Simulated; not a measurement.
# Fe2Cl2O2, r2SCAN +U: a self-consistent calculation at fixed positions

Program: an electronic-structure code (development build), plane waves with its own PAW datasets. The cell matches entry 1010645 of the Crystallography Open Database, at 0.991 times its volume per atom.

## Input

Lengths are in Å, energies in eV and positions fractional. Keys for the starting density, mixing and convergence are left out.

```yaml
crystal:
  lattice:
    - [3.73849547, 0.0, 0.0]
    - [0.0, 7.62653077, 0.0]
    - [0.0, 0.0, 3.28987602]
  atoms:
    - { symbol: Fe, position: [0.0, 0.097, 0.5] }
    - { symbol: Fe, position: [0.5, 0.903, 0.0] }
    - { symbol: Cl, position: [0.0, 0.305, 0.0] }
    - { symbol: Cl, position: [0.5, 0.695, 0.5] }
    - { symbol: O, position: [0.0, 0.917, 0.0] }
    - { symbol: O, position: [0.5, 0.083, 0.5] }
kpoints:
  mp_grid: { grid: [5, 3, 6], shift: [0.0, 0.0, 0.5] }
magnetization:
  spin_polarized: true
scf:
  occupations: { method: fermi_dirac }
hamiltonian:
  pseudopotentials: { kind: paw }
  xc: r2scan
  hubbard:
    projectors: all-electron-ortho-atomic
    sites: [{ species: Fe, l: d, u: 3.64, j: 0.48 }]
basis:
  ecutwfc: 500
```

## Result

- Free energy: -12275.7227 eV per cell, -2045.9538 eV per atom (its zero depends on the PAW datasets)
- Energy extrapolated to zero smearing: -12275.7224 eV per cell
- Valence electrons: 58
- k-points at the start of the run: 18
- Spin: collinear
- Total spin moment of the cell: about 10.0 μB

Electrons near each atom are the smooth valence density's integral over a sphere (radii in Å: Fe 1.40, Cl 1.28, O 0.95). The spheres may overlap, only waves up to 11 Å⁻¹ are summed, and the values aren't ionic charges. The spin moments are the program's own, from other spheres that don't overlap.

| Atom | Electrons | Spin moment, μB |
|---|---|---|
| Fe 1 | 16.00 | 3.84 |
| Fe 2 | 16.00 | 3.84 |
| Cl 3 | 6.33 | 0.22 |
| Cl 4 | 6.33 | 0.22 |
| O 5 | 5.83 | 0.41 |
| O 6 | 5.83 | 0.41 |

Long-wave Fourier components of the smooth valence density, as its integral over the cell times exp(-iG·r), in electrons:

| h k l | d, Å | Re | Im |
|---|---|---|---|
| 0 1 0 | 7.627 | 30.0 | 0.00 |
| 0 2 0 | 3.813 | 6.52 | 0.00 |
| 1 1 0 | 3.357 | 0.00 | -16.2 |
| 1 -1 0 | 3.357 | 0.00 | 16.2 |
| 0 1 1 | 3.021 | 0.00 | 10.6 |
| 0 1 -1 | 3.021 | 0.00 | 10.6 |
| 1 2 0 | 2.670 | 0.00 | -8.82 |
| 1 -2 0 | 2.670 | 0.00 | 8.82 |
| 0 3 0 | 2.542 | -0.60 | 0.00 |
| 0 2 1 | 2.491 | 0.00 | 28.7 |
| 0 2 -1 | 2.491 | 0.00 | 28.7 |
| 1 0 1 | 2.470 | -6.93 | 0.00 |
| 1 0 -1 | 2.470 | -6.93 | 0.00 |
| 1 1 1 | 2.350 | -10.6 | 0.00 |

This state isn't known to be the ground state.
